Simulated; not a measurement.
# Sn4Ca8, r2SCAN: a self-consistent calculation at fixed positions

Program: an electronic-structure code (development build), plane waves with its own PAW datasets. The cell is a known structure type with other elements put in, at an estimated volume, with no exact symmetry. It was generated, and needn't be a real material.

## Input

Lengths are in Å, energies in eV and positions fractional. Keys for the starting density, mixing and convergence are left out.

```yaml
crystal:
  lattice:
    - [8.3101072, -0.06852702, -0.00871424]
    - [-0.04205592, 5.02310197, -0.02274359]
    - [-0.01002168, -0.04262127, 9.37736411]
  atoms:
    - { symbol: Sn, position: [0.258688, 0.269168, 0.390505] }
    - { symbol: Sn, position: [0.233343, 0.753528, 0.888044] }
    - { symbol: Sn, position: [0.763657, 0.235005, 0.118414] }
    - { symbol: Sn, position: [0.734453, 0.746401, 0.615674] }
    - { symbol: Ca, position: [0.154112, 0.231955, 0.068273] }
    - { symbol: Ca, position: [0.350452, 0.757028, 0.572793] }
    - { symbol: Ca, position: [0.648638, 0.247139, 0.427256] }
    - { symbol: Ca, position: [0.853292, 0.728018, 0.923987] }
    - { symbol: Ca, position: [0.009217, 0.269674, 0.681544] }
    - { symbol: Ca, position: [0.485368, 0.761639, 0.184153] }
    - { symbol: Ca, position: [0.51966, 0.250508, 0.819541] }
    - { symbol: Ca, position: [0.980742, 0.759318, 0.318508] }
kpoints:
  mp_grid: { grid: [2, 4, 2], shift: [0.5, 0.5, 0.5] }
magnetization:
  spin_polarized: false
scf:
  occupations: { method: gaussian, width: 0.0147 }
  lower_state_search: "off"
hamiltonian:
  pseudopotentials: { kind: paw }
  xc: r2scan
basis:
  ecutwfc: 500
```

## Result

- Free energy: -38736.8962 eV per cell, -3228.0747 eV per atom (its zero depends on the PAW datasets)
- Energy extrapolated to zero smearing: -38736.8962 eV per cell
- Valence electrons: 136
- k-points at the start of the run: 8
- Spin: not polarised

Electrons near each atom are the smooth valence density's integral over a sphere (radii in Å: Sn 1.40, Ca 1.40). The spheres may overlap, only waves up to 11 Å⁻¹ are summed, and the values aren't ionic charges.

| Atom | Electrons |
|---|---|
| Sn 1 | 12.36 |
| Sn 2 | 12.37 |
| Sn 3 | 12.36 |
| Sn 4 | 12.37 |
| Ca 5 | 8.43 |
| Ca 6 | 8.44 |
| Ca 7 | 8.44 |
| Ca 8 | 8.44 |
| Ca 9 | 8.31 |
| Ca 10 | 8.30 |
| Ca 11 | 8.30 |
| Ca 12 | 8.30 |

Long-wave Fourier components of the smooth valence density, as the integral over the cell of the density times exp(-iG·r), in electrons:

| h k l | d, Å | Re | Im |
|---|---|---|---|
| 0 0 1 | 9.377 | -0.34 | 0.30 |
| 1 0 0 | 8.309 | 0.40 | 0.54 |
| 1 0 -1 | 6.226 | 7.10 | -0.65 |
| 1 0 1 | 6.212 | 7.15 | -0.12 |
| 0 1 0 | 5.022 | 0.02 | 0.13 |
| 0 0 2 | 4.689 | 5.02 | 0.43 |
| 0 1 -1 | 4.444 | 16.9 | 2.48 |
| 0 1 1 | 4.411 | -12.8 | -2.07 |
| 1 -1 0 | 4.330 | -1.43 | 0.23 |
| 1 1 0 | 4.267 | -0.86 | 0.30 |
| 2 0 0 | 4.155 | -22.6 | -0.68 |
| 1 0 -2 | 4.087 | -21.1 | -3.43 |
| 1 0 2 | 4.079 | 21.3 | -1.75 |
| 1 -1 1 | 3.941 | -9.71 | -3.13 |

This state isn't known to be the ground state.
